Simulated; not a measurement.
# LiN5B3Eu4, a composed functional +U: a self-consistent calculation at fixed positions

Program: an electronic-structure code (development build), plane waves with its own PAW datasets. The cell is a crystal's, with a point defect. It was generated, and needn't be a real material.

## Input

Lengths are in Å, energies in eV and positions fractional. Keys for the starting density, mixing and convergence are left out.

```yaml
crystal:
  lattice:
    - [-3.650511, 3.603001, 3.752797]
    - [3.62769, -3.475703, 3.602679]
    - [3.688492, 3.513684, -3.625499]
  atoms:
    - { symbol: Li, position: [0.999129, 0.005164, 6.2e-05] }
    - { symbol: "N", position: [0.999269, 0.315157, 0.316267] }
    - { symbol: "N", position: [0.317765, 0.002189, 0.320349] }
    - { symbol: "N", position: [0.998872, 0.681767, 0.681415] }
    - { symbol: "N", position: [0.315292, 0.317271, 0.999108] }
    - { symbol: "N", position: [0.68571, 0.683346, 0.002145] }
    - { symbol: B, position: [0.001823, 0.502071, 0.503035] }
    - { symbol: B, position: [0.498732, 0.00172, 0.499002] }
    - { symbol: B, position: [0.500746, 0.499322, 0.998205] }
    - { symbol: Eu, position: [0.500289, 0.50196, 0.499983] }
    - { symbol: Eu, position: [0.494656, 0.995797, 0.998482] }
    - { symbol: Eu, position: [0.996555, 0.998183, 0.500164] }
    - { symbol: Eu, position: [0.001539, 0.5039, 0.002092] }
kpoints:
  mp_grid: { grid: [4, 4, 4], shift: [0.0, 0.0, 0.0] }
magnetization:
  spin_polarized: false
scf:
  occupations: { method: fermi_dirac }
hamiltonian:
  pseudopotentials: { kind: paw }
  xc:
    exchange: { pbe: { weight: 1.0, kappa: 1.144, mu: 0.2593 } }
    correlation: { pbe: { weight: 1.0, beta: 0.0572 } }
  hubbard:
    projectors: all-electron-ortho-atomic
    sites: [{ species: Eu, l: f, u: 4.92, j: 0.94 }]
basis:
  ecutwfc: 420
```

## Result

- Free energy: -37908.6026 eV per cell, -2916.0464 eV per atom (its zero depends on the PAW datasets)
- Energy extrapolated to zero smearing: -37908.3293 eV per cell
- Valence electrons: 105
- k-points at the start of the run: 36
- Spin: not polarised

Electrons near each atom are the smooth valence density's integral over a sphere (radii in Å: Li 1.40, N 1.02, B 1.15, Eu 1.40). The spheres may overlap, only waves up to 11 Å⁻¹ are summed, and the values aren't ionic charges.

| Atom | Electrons |
|---|---|
| Li 1 | 2.86 |
| N 2 | 5.11 |
| N 3 | 5.17 |
| N 4 | 5.16 |
| N 5 | 5.12 |
| N 6 | 5.13 |
| B 7 | 4.46 |
| B 8 | 3.62 |
| B 9 | 4.38 |
| Eu 10 | 14.75 |
| Eu 11 | 14.75 |
| Eu 12 | 14.76 |
| Eu 13 | 14.76 |

Eigenvalues of the Hubbard occupation matrices (for one spin):

- Eu 10 4f: 0.00 0.01 0.01 0.21 1.00 1.00 1.00
- Eu 11 4f: 0.00 0.01 0.01 0.21 1.00 1.00 1.00
- Eu 12 4f: 0.00 0.01 0.01 0.21 1.00 1.00 1.00
- Eu 13 4f: 0.00 0.01 0.01 0.21 1.00 1.00 1.00

Long-wave Fourier components of the smooth valence density, as its integral over the cell times exp(-iG·r), in electrons:

| h k l | d, Å | Re | Im |
|---|---|---|---|
| 1 0 0 | 5.205 | 3.63 | -4.28 |
| 1 0 -1 | 5.203 | -2.45 | -0.49 |
| 0 1 0 | 5.169 | -2.45 | 0.84 |
| 0 0 1 | 5.127 | 3.40 | -4.06 |
| 1 -1 0 | 5.073 | 3.56 | -4.03 |
| 0 1 -1 | 5.024 | 3.40 | 4.07 |
| 1 1 -1 | 3.676 | -31.3 | -0.58 |
| 1 -1 -1 | 3.658 | -31.2 | -0.23 |
| 1 -1 1 | 3.557 | -23.8 | 2.28 |
| 2 0 -1 | 3.019 | -8.69 | -3.14 |
| 1 1 0 | 3.017 | -8.73 | -3.30 |
| 0 1 1 | 2.997 | -8.58 | -2.86 |
| 2 -1 -1 | 2.988 | -8.32 | -3.21 |
| 1 0 1 | 2.975 | -7.29 | 1.66 |

This state isn't known to be the ground state.
